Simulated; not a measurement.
# Bi2Ni2S6, a composed functional: a self-consistent calculation at fixed positions

Program: an electronic-structure code (development build), plane waves with its own PAW datasets. The cell is a known structure type with other elements put in, at an estimated volume. It was generated, and needn't be a real material.

## Input

Lengths are in Å, energies in eV and positions fractional. Keys for the starting density, mixing and convergence are left out.

```yaml
crystal:
  lattice:
    - [6.17035339, 0.0, 0.0]
    - [3.08517719, -5.34472835, 0.0]
    - [2.08229157, 0.0, -6.72681861]
  atoms:
    - { symbol: Bi, position: [0.0571, 0.0, 0.8292] }
    - { symbol: Bi, position: [0.9429, 0.0, 0.1708] }
    - { symbol: Ni, position: [0.3328, 0.3344, 0.0] }
    - { symbol: Ni, position: [0.6672, 0.6656, 0.0] }
    - { symbol: S, position: [0.7508, 0.0, 0.7526] }
    - { symbol: S, position: [0.2492, 0.0, 0.2474] }
    - { symbol: S, position: [0.414, 0.6682, 0.7521] }
    - { symbol: S, position: [0.9178, 0.6682, 0.2479] }
    - { symbol: S, position: [0.586, 0.3318, 0.2479] }
    - { symbol: S, position: [0.0822, 0.3318, 0.7521] }
kpoints:
  mp_grid: { grid: [4, 4, 3], shift: [0.0, 0.0, 0.5] }
magnetization:
  spin_polarized: false
scf:
  occupations: { method: fermi_dirac }
  lower_state_search: "off"
hamiltonian:
  pseudopotentials: { kind: paw }
  xc: { exchange: { b88: 0.78, pbe: 0.22 }, correlation: pbe }
basis:
  ecutwfc: 420
```

## Result

- Free energy: -41968.8359 eV per cell, -4196.8836 eV per atom (its zero depends on the PAW datasets)
- Energy extrapolated to zero smearing: -41968.6464 eV per cell
- Valence electrons: 102
- k-points at the start of the run: 17
- Spin: not polarised

Electrons near each atom are the smooth valence density's integral over a sphere (radii in Å: Bi 1.40, Ni 1.38, S 1.32). The spheres may overlap, only waves up to 11 Å⁻¹ are summed, and the values aren't ionic charges.

| Atom | Electrons |
|---|---|
| Bi 1 | 14.16 |
| Bi 2 | 14.16 |
| Ni 3 | 17.10 |
| Ni 4 | 17.10 |
| S 5 | 5.56 |
| S 6 | 5.56 |
| S 7 | 5.56 |
| S 8 | 5.56 |
| S 9 | 5.56 |
| S 10 | 5.56 |

Long-wave Fourier components of the smooth valence density, as its integral over the cell times exp(-iG·r), in electrons:

| h k l | d, Å | Re | Im |
|---|---|---|---|
| 0 0 1 | 6.727 | 46.3 | 0.00 |
| 0 1 0 | 5.345 | 7.19 | 0.00 |
| 1 0 0 | 5.162 | 5.78 | 0.00 |
| 1 1 0 | 5.162 | 5.78 | 0.00 |
| 1 0 1 | 4.729 | 1.15 | 0.00 |
| 1 1 1 | 4.729 | 1.15 | 0.00 |
| 0 1 1 | 4.185 | -5.51 | 0.00 |
| 0 1 -1 | 4.185 | -5.51 | 0.00 |
| 1 0 -1 | 3.663 | -11.9 | 0.00 |
| 1 1 -1 | 3.663 | -11.9 | 0.00 |
| 0 0 2 | 3.363 | 0.51 | 0.00 |
| 1 0 2 | 3.226 | -17.6 | 0.00 |
| 1 1 2 | 3.226 | -17.6 | 0.00 |
| 2 1 1 | 3.051 | 42.3 | 0.00 |

This state isn't known to be the ground state.
